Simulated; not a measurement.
# Al2Se4Hg, PBEsol: a self-consistent calculation at fixed positions

Program: an electronic-structure code (development build), plane waves with its own PAW datasets. The cell is a known structure type with other elements put in, then strained and with its atoms displaced. It was generated, and needn't be a real material.

## Input

Lengths are in Å, energies in eV and positions fractional. Keys for the starting density, mixing and convergence are left out.

```yaml
crystal:
  lattice:
    - [0.012896, 5.705031, 0.082002]
    - [5.658128, 0.012896, 0.067079]
    - [2.767863, 2.776265, -5.736643]
  atoms:
    - { symbol: Al, position: [0.761845, 0.260421, 0.494375] }
    - { symbol: Se, position: [0.392478, 0.378621, 0.739993] }
    - { symbol: Se, position: [0.626209, 0.121756, 0.258634] }
    - { symbol: Se, position: [0.854322, 0.874029, 0.738698] }
    - { symbol: Se, position: [0.118726, 0.649084, 0.247589] }
    - { symbol: Hg, position: [0.987371, 0.002224, 0.015458] }
    - { symbol: Al, position: [0.49354, 0.481525, 0.011839] }
kpoints:
  mp_grid: { grid: [4, 4, 3], shift: [0.0, 0.0, 0.5] }
magnetization:
  spin_polarized: false
scf:
  occupations: { method: fermi_dirac, width: 0.0169 }
  lower_state_search: "off"
hamiltonian:
  pseudopotentials: { kind: paw }
  xc: pbesol
basis:
  ecutwfc: 420
```

## Result

- Free energy: -36417.5125 eV per cell, -5202.5018 eV per atom (its zero depends on the PAW datasets)
- Energy extrapolated to zero smearing: -36417.5125 eV per cell
- Valence electrons: 90
- k-points at the start of the run: 26
- Spin: not polarised

Electrons near each atom are the smooth valence density's integral over a sphere (radii in Å: Al 1.40, Se 1.40, Hg 1.40). The spheres may overlap, only waves up to 11 Å⁻¹ are summed, and the values aren't ionic charges.

| Atom | Electrons |
|---|---|
| Al 1 | 2.16 |
| Se 2 | 15.09 |
| Se 3 | 15.20 |
| Se 4 | 15.08 |
| Se 5 | 15.14 |
| Hg 6 | 18.84 |
| Al 7 | 2.03 |

Long-wave Fourier components of the smooth valence density, as its integral over the cell times exp(-iG·r), in electrons:

| h k l | d, Å | Re | Im |
|---|---|---|---|
| 0 0 1 | 5.808 | 14.8 | -1.82 |
| 1 0 0 | 5.178 | 13.3 | 5.60 |
| 0 1 0 | 5.133 | 16.5 | -0.06 |
| 1 0 1 | 5.063 | 13.9 | -5.49 |
| 0 1 1 | 5.040 | 15.6 | -1.85 |
| 1 1 1 | 4.024 | 15.1 | -3.76 |
| 1 -1 0 | 4.008 | 14.9 | -0.26 |
| 1 1 0 | 3.366 | 16.0 | 47.4 |
| 1 -1 -1 | 3.304 | 15.7 | -43.4 |
| 1 -1 1 | 3.294 | 11.3 | 45.6 |
| 1 1 2 | 3.252 | 15.4 | -47.0 |
| 1 0 -1 | 3.247 | 14.6 | 3.42 |
| 0 1 -1 | 3.231 | 11.0 | 3.56 |
| 1 0 2 | 3.162 | 13.3 | -4.22 |

This state isn't known to be the ground state.
